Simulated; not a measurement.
# Sn4Sb4Ca2, PBE: a self-consistent calculation at fixed positions

Program: an electronic-structure code (development build), plane waves with its own PAW datasets. The cell is a known structure type with other elements put in, then strained and with its atoms displaced. It was generated, and needn't be a real material.

## Input

Lengths are in Å, energies in eV and positions fractional. Keys for the starting density, mixing and convergence are left out.

```yaml
crystal:
  lattice:
    - [4.038454, 0.010354, -0.043697]
    - [-2.01026, 3.703071, 0.019577]
    - [-0.186723, -0.011207, 18.044647]
  atoms:
    - { symbol: Sn, position: [0.34778, 0.647598, 0.169004] }
    - { symbol: Sn, position: [0.688104, 0.306981, 0.676826] }
    - { symbol: Sn, position: [0.365988, 0.674685, 0.330458] }
    - { symbol: Sn, position: [0.63658, 0.313213, 0.828945] }
    - { symbol: Sb, position: [0.340187, 0.653925, 0.603808] }
    - { symbol: Sb, position: [0.637702, 0.32056, 0.098253] }
    - { symbol: Sb, position: [0.338124, 0.665788, 0.90255] }
    - { symbol: Sb, position: [0.648687, 0.327311, 0.405797] }
    - { symbol: Ca, position: [0.020191, 0.998674, 0.998599] }
    - { symbol: Ca, position: [0.989829, 0.019303, 0.496798] }
kpoints:
  mp_grid: { grid: [5, 5, 1], shift: [0.5, 0.5, 0.5] }
magnetization:
  spin_polarized: false
scf:
  occupations: { method: fermi_dirac }
  lower_state_search: "off"
hamiltonian:
  pseudopotentials: { kind: paw }
  xc: pbe
basis:
  ecutwfc: 420
```

## Result

- Free energy: -53667.3053 eV per cell, -5366.7305 eV per atom (its zero depends on the PAW datasets)
- Energy extrapolated to zero smearing: -53667.2244 eV per cell
- Valence electrons: 136
- k-points at the start of the run: 13
- Spin: not polarised

Electrons near each atom are the smooth valence density's integral over a sphere (radii in Å: Sn 1.40, Sb 1.40, Ca 1.40). The spheres may overlap, only waves up to 11 Å⁻¹ are summed, and the values aren't ionic charges.

| Atom | Electrons |
|---|---|
| Sn 1 | 12.43 |
| Sn 2 | 12.42 |
| Sn 3 | 12.38 |
| Sn 4 | 12.41 |
| Sb 5 | 13.36 |
| Sb 6 | 13.43 |
| Sb 7 | 13.40 |
| Sb 8 | 13.44 |
| Ca 9 | 8.67 |
| Ca 10 | 8.66 |

Long-wave Fourier components of the smooth valence density, as its integral over the cell times exp(-iG·r), in electrons:

| h k l | d, Å | Re | Im |
|---|---|---|---|
| 0 0 1 | 18.042 | 0.62 | 0.93 |
| 0 0 2 | 9.021 | 7.99 | 0.44 |
| 0 0 3 | 6.014 | 0.35 | -2.98 |
| 0 0 4 | 4.510 | -37.9 | 3.73 |
| 0 1 0 | 3.708 | -24.6 | -3.43 |
| 0 1 -1 | 3.633 | -8.94 | -0.41 |
| 0 1 1 | 3.631 | 8.72 | 1.92 |
| 0 0 5 | 3.608 | -1.52 | -1.42 |
| 1 0 0 | 3.554 | -31.8 | -0.61 |
| 1 -1 0 | 3.539 | -21.9 | 3.07 |
| 1 0 -1 | 3.499 | 6.02 | -5.04 |
| 1 -1 -1 | 3.485 | -6.12 | 1.45 |
| 1 0 1 | 3.474 | -8.72 | -0.44 |
| 1 -1 1 | 3.461 | 7.77 | -7.64 |

This state isn't known to be the ground state.
